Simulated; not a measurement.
# Si4Ge2, PBE: a self-consistent calculation at fixed positions

Program: an electronic-structure code (development build), plane waves with its own PAW datasets. The cell is a known structure type with other elements put in, then strained and with its atoms displaced. It was generated, and needn't be a real material.

## Input

Lengths are in Å, energies in eV and positions fractional. Keys for the starting density, mixing and convergence are left out.

```yaml
crystal:
  lattice:
    - [-0.014088, 3.646957, -0.022445]
    - [3.633097, -0.014088, 0.011612]
    - [1.789424, 1.855248, -6.26832]
  atoms:
    - { symbol: Si, position: [0.404278, 0.41804, 0.160963] }
    - { symbol: Si, position: [0.156887, 0.654419, 0.676263] }
    - { symbol: Si, position: [0.360141, 0.805783, 0.311961] }
    - { symbol: Si, position: [0.591349, 0.564172, 0.840175] }
    - { symbol: Ge, position: [0.008642, 0.020151, 0.986573] }
    - { symbol: Ge, position: [0.789719, 0.254337, 0.499668] }
kpoints:
  mp_grid: { grid: [5, 5, 3], shift: [0.5, 0.5, 0.0] }
magnetization:
  spin_polarized: false
scf:
  occupations: { method: fermi_dirac, width: 0.0168 }
  lower_state_search: "off"
hamiltonian:
  pseudopotentials: { kind: paw }
  xc: pbe
basis:
  ecutwfc: 420
```

## Result

- Free energy: -11125.9322 eV per cell, -1854.3220 eV per atom (its zero depends on the PAW datasets)
- Energy extrapolated to zero smearing: -11125.9307 eV per cell
- Valence electrons: 44
- k-points at the start of the run: 38
- Spin: not polarised

Electrons near each atom are the smooth valence density's integral over a sphere (radii in Å: Si 1.40, Ge 1.40). The spheres may overlap, only waves up to 11 Å⁻¹ are summed, and the values aren't ionic charges.

| Atom | Electrons |
|---|---|
| Si 1 | 4.47 |
| Si 2 | 4.17 |
| Si 3 | 4.20 |
| Si 4 | 4.40 |
| Ge 5 | 13.07 |
| Ge 6 | 12.96 |

Long-wave Fourier components of the smooth valence density, as its integral over the cell times exp(-iG·r), in electrons:

| h k l | d, Å | Re | Im |
|---|---|---|---|
| 0 0 1 | 6.263 | 0.71 | 0.93 |
| 1 0 1 | 3.513 | 4.94 | -7.02 |
| 0 1 0 | 3.495 | 6.80 | -9.09 |
| 1 0 0 | 3.490 | 10.2 | 6.97 |
| 0 1 1 | 3.483 | 8.34 | 7.41 |
| 0 0 2 | 3.131 | 16.9 | 1.58 |
| 1 0 2 | 2.763 | 11.1 | 10.2 |
| 0 1 -1 | 2.749 | 9.03 | 7.35 |
| 0 1 2 | 2.732 | 9.03 | -9.21 |
| 1 0 -1 | 2.730 | 6.81 | -10.5 |
| 1 -1 0 | 2.584 | 0.29 | 2.77 |
| 1 1 1 | 2.564 | 0.35 | 1.41 |
| 1 -1 1 | 2.400 | 17.6 | -0.63 |
| 1 -1 -1 | 2.377 | 17.0 | -2.00 |

This state isn't known to be the ground state.
